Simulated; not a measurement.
# Ho4F12, PBE: a self-consistent calculation at fixed positions

Program: an electronic-structure code (development build), plane waves with its own PAW datasets. The cell matches entry 1530593 of the Crystallography Open Database, at 0.980 times its volume per atom.

## Input

Lengths are in Å, energies in eV and positions fractional. Keys for the starting density, mixing and convergence are left out.

```yaml
crystal:
  lattice:
    - [6.360579, 0.0, 0.0]
    - [0.0, 6.828385, 0.0]
    - [0.0, 0.0, 4.349309]
  atoms:
    - { symbol: Ho, position: [0.367, 0.25, 0.059] }
    - { symbol: Ho, position: [0.133, 0.75, 0.559] }
    - { symbol: Ho, position: [0.867, 0.25, 0.441] }
    - { symbol: Ho, position: [0.633, 0.75, 0.941] }
    - { symbol: F, position: [0.525, 0.25, 0.584] }
    - { symbol: F, position: [0.975, 0.75, 0.084] }
    - { symbol: F, position: [0.025, 0.25, 0.916] }
    - { symbol: F, position: [0.475, 0.75, 0.416] }
    - { symbol: F, position: [0.166, 0.066, 0.377] }
    - { symbol: F, position: [0.334, 0.934, 0.877] }
    - { symbol: F, position: [0.666, 0.434, 0.123] }
    - { symbol: F, position: [0.834, 0.566, 0.623] }
    - { symbol: F, position: [0.834, 0.934, 0.623] }
    - { symbol: F, position: [0.666, 0.066, 0.123] }
    - { symbol: F, position: [0.334, 0.566, 0.877] }
    - { symbol: F, position: [0.166, 0.434, 0.377] }
kpoints:
  mp_grid: { grid: [3, 3, 4], shift: [0.0, 0.5, 0.0] }
magnetization:
  spin_polarized: false
scf:
  occupations: { method: fermi_dirac }
  lower_state_search: "off"
hamiltonian:
  pseudopotentials: { kind: paw }
  xc: pbe
basis:
  ecutwfc: 420
```

## Result

- Free energy: -54993.4413 eV per cell, -3437.0901 eV per atom (its zero depends on the PAW datasets)
- Energy extrapolated to zero smearing: -54991.9352 eV per cell
- Valence electrons: 168
- k-points at the start of the run: 12
- Spin: not polarised

Electrons near each atom are the smooth valence density's integral over a sphere (radii in Å: Ho 1.40, F 0.96). The spheres may overlap, only waves up to 11 Å⁻¹ are summed, and the values aren't ionic charges.

| Atom | Electrons |
|---|---|
| Ho 1 | 18.87 |
| Ho 2 | 18.87 |
| Ho 3 | 18.87 |
| Ho 4 | 18.87 |
| F 5 | 6.73 |
| F 6 | 6.73 |
| F 7 | 6.73 |
| F 8 | 6.73 |
| F 9 | 6.75 |
| F 10 | 6.75 |
| F 11 | 6.75 |
| F 12 | 6.75 |
| F 13 | 6.75 |
| F 14 | 6.75 |
| F 15 | 6.75 |
| F 16 | 6.75 |

Long-wave Fourier components of the smooth valence density, as its integral over the cell times exp(-iG·r), in electrons:

| h k l | d, Å | Re | Im |
|---|---|---|---|
| 0 1 1 | 3.668 | -23.3 | 0.00 |
| 0 1 -1 | 3.668 | 23.3 | 0.00 |
| 1 0 1 | 3.590 | -34.2 | 0.00 |
| 1 0 -1 | 3.590 | -34.2 | 0.00 |
| 0 2 0 | 3.414 | -49.9 | 0.00 |
| 2 0 0 | 3.180 | -6.28 | 0.00 |
| 1 1 1 | 3.178 | -30.4 | 0.00 |
| 1 1 -1 | 3.178 | -30.4 | 0.00 |
| 1 -1 1 | 3.178 | 30.4 | 0.00 |
| 1 -1 -1 | 3.178 | 30.4 | 0.00 |
| 2 1 0 | 2.883 | 30.3 | 0.00 |
| 2 -1 0 | 2.883 | -30.3 | 0.00 |
| 2 0 1 | 2.567 | -3.99 | 0.00 |
| 2 0 -1 | 2.567 | 3.99 | 0.00 |

This state isn't known to be the ground state.
